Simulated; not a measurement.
# Te2OsSc6, r2SCAN: a self-consistent calculation at fixed positions

Program: an electronic-structure code (development build), plane waves with its own PAW datasets. The cell is strained, with displaced atoms. It was generated, and needn't be a real material.

## Input

Lengths are in Å, energies in eV and positions fractional. Keys for the starting density, mixing and convergence are left out.

```yaml
crystal:
  lattice:
    - [7.289986, 0.07267, -0.107139]
    - [-3.582059, 6.623905, 0.041443]
    - [-0.054279, -0.007094, 3.970303]
  atoms:
    - { symbol: Te, position: [0.330277, 0.644655, 0.011793] }
    - { symbol: Te, position: [0.676959, 0.317751, 0.997628] }
    - { symbol: Os, position: [0.002966, 0.013489, 0.539195] }
    - { symbol: Sc, position: [0.617917, 0.998206, 0.530465] }
    - { symbol: Sc, position: [0.384587, 0.390824, 0.524991] }
    - { symbol: Sc, position: [0.006547, 0.62269, 0.520532] }
    - { symbol: Sc, position: [0.224649, 0.984566, 0.96453] }
    - { symbol: Sc, position: [0.747921, 0.760014, 0.954489] }
    - { symbol: Sc, position: [0.993961, 0.23708, 0.023281] }
kpoints:
  mp_grid: { grid: [3, 3, 5], shift: [0.5, 0.5, 0.5] }
magnetization:
  spin_polarized: false
scf:
  occupations: { method: fermi_dirac }
  lower_state_search: "off"
hamiltonian:
  pseudopotentials: { kind: paw }
  xc: r2scan
basis:
  ecutwfc: 500
```

## Result

- Free energy: -38236.9519 eV per cell, -4248.5502 eV per atom (its zero depends on the PAW datasets)
- Energy extrapolated to zero smearing: -38236.8305 eV per cell
- Valence electrons: 114
- k-points at the start of the run: 23
- Spin: not polarised

Electrons near each atom are the smooth valence density's integral over a sphere (radii in Å: Te 1.40, Os 1.40, Sc 1.40). The spheres may overlap, only waves up to 11 Å⁻¹ are summed, and the values aren't ionic charges.

| Atom | Electrons |
|---|---|
| Te 1 | 14.37 |
| Te 2 | 14.34 |
| Os 3 | 15.13 |
| Sc 4 | 9.56 |
| Sc 5 | 9.52 |
| Sc 6 | 9.50 |
| Sc 7 | 9.82 |
| Sc 8 | 9.73 |
| Sc 9 | 9.85 |

Long-wave Fourier components of the smooth valence density, as the integral over the cell of the density times exp(-iG·r), in electrons:

| h k l | d, Å | Re | Im |
|---|---|---|---|
| 0 1 0 | 6.659 | 6.04 | -1.27 |
| 1 0 0 | 6.445 | 7.58 | 0.24 |
| 1 -1 0 | 6.341 | 5.82 | 4.23 |
| 0 0 1 | 3.969 | 11.4 | 8.71 |
| 1 1 0 | 3.824 | 19.2 | 4.48 |
| 1 -2 0 | 3.759 | 15.0 | -0.94 |
| 2 -1 0 | 3.643 | 14.2 | -7.00 |
| 1 0 -1 | 3.421 | -7.09 | -0.28 |
| 0 1 -1 | 3.414 | -7.36 | -4.96 |
| 0 1 1 | 3.405 | -11.5 | 3.87 |
| 1 -1 -1 | 3.400 | -12.7 | -3.13 |
| 1 0 1 | 3.340 | -9.53 | 2.11 |
| 1 -1 1 | 3.330 | -7.16 | 5.27 |
| 0 2 0 | 3.330 | 2.08 | -2.87 |

This state isn't known to be the ground state.
